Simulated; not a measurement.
# Si2O6Na4, a composed functional: a self-consistent calculation at fixed positions

Program: an electronic-structure code (development build), plane waves with its own PAW datasets. The cell is a slab in vacuum. It was generated, and needn't be a real material.

## Input

Lengths are in Å, energies in eV and positions fractional. Keys for the starting density, mixing and convergence are left out.

```yaml
crystal:
  lattice:
    - [5.943988, 0.0, 0.0]
    - [-0.024065, 4.791902, 0.0]
    - [0.0, 0.0, 16.294241]
  atoms:
    - { symbol: Si, position: [0.551475, 0.434519, 0.28333] }
    - { symbol: Si, position: [0.754819, 0.97322, 0.18145] }
    - { symbol: O, position: [0.192252, 0.494565, 0.026345] }
    - { symbol: O, position: [0.586368, 0.981285, 0.084123] }
    - { symbol: O, position: [0.321092, 0.491341, 0.256089] }
    - { symbol: O, position: [0.991108, 0.026631, 0.169016] }
    - { symbol: Na, position: [0.251406, 0.999634, 0.0701] }
    - { symbol: Na, position: [0.585408, 0.47667, 0.054032] }
    - { symbol: Na, position: [0.249061, 0.995451, 0.279099] }
    - { symbol: Na, position: [0.09758, 0.492594, 0.17328] }
    - { symbol: O, position: [0.617374, 0.137006, 0.24724] }
    - { symbol: O, position: [0.702421, 0.564186, 0.184745] }
kpoints:
  mp_grid: { grid: [3, 4, 1], shift: [0.0, 0.0, 0.0] }
magnetization:
  spin_polarized: false
scf:
  occupations: { method: fermi_dirac }
  lower_state_search: "off"
hamiltonian:
  pseudopotentials: { kind: paw }
  xc: { exchange: { b88: 0.47, rpw86: 0.53 }, correlation: lyp }
basis:
  ecutwfc: 420
```

## Result

- Free energy: -10694.6838 eV per cell, -891.2237 eV per atom (its zero depends on the PAW datasets)
- Energy extrapolated to zero smearing: -10694.4924 eV per cell
- Valence electrons: 80
- k-points at the start of the run: 7
- Spin: not polarised

Electrons near each atom are the smooth valence density's integral over a sphere (radii in Å: Si 1.40, O 0.95, Na 1.40). The spheres may overlap, only waves up to 11 Å⁻¹ are summed, and the values aren't ionic charges.

| Atom | Electrons |
|---|---|
| Si 1 | 6.28 |
| Si 2 | 6.85 |
| O 3 | 5.34 |
| O 4 | 5.61 |
| O 5 | 5.94 |
| O 6 | 5.97 |
| Na 7 | 8.56 |
| Na 8 | 8.33 |
| Na 9 | 8.32 |
| Na 10 | 8.76 |
| O 11 | 6.06 |
| O 12 | 5.66 |

Long-wave Fourier components of the smooth valence density, as its integral over the cell times exp(-iG·r), in electrons:

| h k l | d, Å | Re | Im |
|---|---|---|---|
| 0 0 1 | 16.294 | 36.0 | -56.9 |
| 0 0 2 | 8.147 | -16.0 | -33.0 |
| 1 0 0 | 5.944 | -8.33 | -11.1 |
| 1 0 1 | 5.584 | -9.24 | 0.71 |
| 1 0 -1 | 5.584 | 3.31 | -7.58 |
| 0 0 3 | 5.431 | -4.25 | 0.95 |
| 1 0 2 | 4.802 | -0.51 | -2.05 |
| 1 0 -2 | 4.802 | -5.17 | 1.92 |
| 0 1 0 | 4.792 | -1.59 | -4.49 |
| 0 1 1 | 4.597 | -7.40 | -1.49 |
| 0 1 -1 | 4.597 | 0.42 | 1.10 |
| 0 1 2 | 4.130 | -2.52 | 4.17 |
| 0 1 -2 | 4.130 | -3.75 | 2.02 |
| 0 0 4 | 4.074 | 13.1 | -10.4 |

This state isn't known to be the ground state.
